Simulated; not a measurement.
# SnLaLi2S4, PBE: a self-consistent calculation at fixed positions

Program: an electronic-structure code (development build), plane waves with its own PAW datasets. The cell is disordered. It was generated, and needn't be a real material.

## Input

Lengths are in Å, energies in eV and positions fractional. Keys for the starting density, mixing and convergence are left out.

```yaml
crystal:
  lattice:
    - [5.895864, -0.631374, -0.639677]
    - [0.360703, 6.003712, -0.030379]
    - [-0.156879, 0.587058, 5.070066]
  atoms:
    - { symbol: Sn, position: [0.519244, 0.193945, 0.624859] }
    - { symbol: La, position: [0.033851, 0.454659, 0.646902] }
    - { symbol: Li, position: [0.50053, 0.738103, 0.512814] }
    - { symbol: Li, position: [0.790338, 0.186293, 0.139755] }
    - { symbol: S, position: [0.003483, 0.932945, 0.838403] }
    - { symbol: S, position: [0.657768, 0.774529, 0.019274] }
    - { symbol: S, position: [0.409497, 0.450856, 0.154546] }
    - { symbol: S, position: [0.362628, 0.042575, 0.114319] }
kpoints:
  mp_grid: { grid: [3, 3, 4], shift: [0.0, 0.0, 0.5] }
magnetization:
  spin_polarized: false
scf:
  occupations: { method: fermi_dirac }
  lower_state_search: "off"
hamiltonian:
  pseudopotentials: { kind: paw }
  xc: pbe
basis:
  ecutwfc: 420
```

## Result

- Free energy: -16293.6716 eV per cell, -2036.7089 eV per atom (its zero depends on the PAW datasets)
- Energy extrapolated to zero smearing: -16293.5987 eV per cell
- Valence electrons: 55
- k-points at the start of the run: 18
- Spin: not polarised

Electrons near each atom are the smooth valence density's integral over a sphere (radii in Å: Sn 1.40, La 1.40, Li 1.40, S 1.32). The spheres may overlap, only waves up to 11 Å⁻¹ are summed, and the values aren't ionic charges.

| Atom | Electrons |
|---|---|
| Sn 1 | 12.21 |
| La 2 | 8.13 |
| Li 3 | 2.62 |
| Li 4 | 2.59 |
| S 5 | 5.18 |
| S 6 | 5.19 |
| S 7 | 5.23 |
| S 8 | 5.22 |

Long-wave Fourier components of the smooth valence density, as its integral over the cell times exp(-iG·r), in electrons:

| h k l | d, Å | Re | Im |
|---|---|---|---|
| 0 1 0 | 5.977 | 2.45 | -9.22 |
| 1 0 0 | 5.895 | -10.9 | -0.19 |
| 0 0 1 | 5.023 | -0.35 | 8.77 |
| 1 -1 0 | 4.262 | -2.91 | -4.41 |
| 1 1 0 | 4.135 | -6.72 | 8.47 |
| 1 0 -1 | 4.130 | 3.81 | -4.00 |
| 0 1 1 | 4.055 | 8.64 | 8.32 |
| 0 1 -1 | 3.665 | 0.32 | 6.24 |
| 1 -1 -1 | 3.579 | 4.43 | 7.63 |
| 1 0 1 | 3.576 | 1.31 | 4.75 |
| 1 1 -1 | 3.242 | 8.75 | -0.54 |
| 1 1 1 | 3.145 | -2.33 | -7.65 |
| 1 -1 1 | 2.997 | 11.8 | -1.23 |
| 0 2 0 | 2.988 | -2.23 | -1.72 |

This state isn't known to be the ground state.
